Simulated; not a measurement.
# AgTe3, PBE: a self-consistent calculation at fixed positions

Program: an electronic-structure code (development build), plane waves with its own PAW datasets. The cell is strained, with displaced atoms. It was generated, and needn't be a real material.

## Input

Lengths are in Å, energies in eV and positions fractional. Keys for the starting density, mixing and convergence are left out.

```yaml
crystal:
  lattice:
    - [4.132413, 2.39717, 1.709167]
    - [-4.239315, 2.515993, 1.803372]
    - [0.049453, -4.934189, 1.786143]
  atoms:
    - { symbol: Ag, position: [0.988564, 0.010145, 0.031474] }
    - { symbol: Te, position: [0.469105, 0.004343, 0.447746] }
    - { symbol: Te, position: [0.565147, 0.514191, 0.023159] }
    - { symbol: Te, position: [0.015259, 0.510098, 0.513085] }
kpoints:
  mp_grid: { grid: [4, 4, 4], shift: [0.0, 0.5, 0.5] }
magnetization:
  spin_polarized: false
scf:
  occupations: { method: gaussian, width: 0.2274 }
  lower_state_search: "off"
hamiltonian:
  pseudopotentials: { kind: paw }
  xc: pbe
basis:
  ecutwfc: 420
```

## Result

- Free energy: -28529.9029 eV per cell, -7132.4757 eV per atom (its zero depends on the PAW datasets)
- Energy extrapolated to zero smearing: -28529.8621 eV per cell
- Valence electrons: 67
- k-points at the start of the run: 32
- Spin: not polarised

Electrons near each atom are the smooth valence density's integral over a sphere (radii in Å: Ag 1.40, Te 1.40). The spheres may overlap, only waves up to 11 Å⁻¹ are summed, and the values aren't ionic charges.

| Atom | Electrons |
|---|---|
| Ag 1 | 18.02 |
| Te 2 | 14.06 |
| Te 3 | 14.06 |
| Te 4 | 14.06 |

Long-wave Fourier components of the smooth valence density, as the integral over the cell of the density times exp(-iG·r), in electrons:

| h k l | d, Å | Re | Im |
|---|---|---|---|
| 0 1 0 | 4.333 | 3.46 | 0.52 |
| 0 0 1 | 4.323 | 3.64 | -7.65 |
| 0 1 -1 | 4.298 | 4.03 | 5.78 |
| 1 0 0 | 4.219 | 4.51 | 2.38 |
| 1 0 -1 | 4.193 | 3.19 | 5.70 |
| 1 -1 0 | 4.184 | 2.98 | -3.86 |
| 1 1 -1 | 3.018 | 39.8 | -2.85 |
| 1 -1 -1 | 3.009 | 39.8 | 1.98 |
| 1 -1 1 | 3.004 | 38.3 | -1.24 |
| 0 1 1 | 2.505 | 3.06 | -4.44 |
| 0 2 -1 | 2.490 | 3.48 | 3.82 |
| 1 1 0 | 2.487 | 2.18 | -3.68 |
| 0 1 -2 | 2.484 | 0.76 | -3.68 |
| 1 0 1 | 2.481 | 3.08 | 7.95 |

This state isn't known to be the ground state.
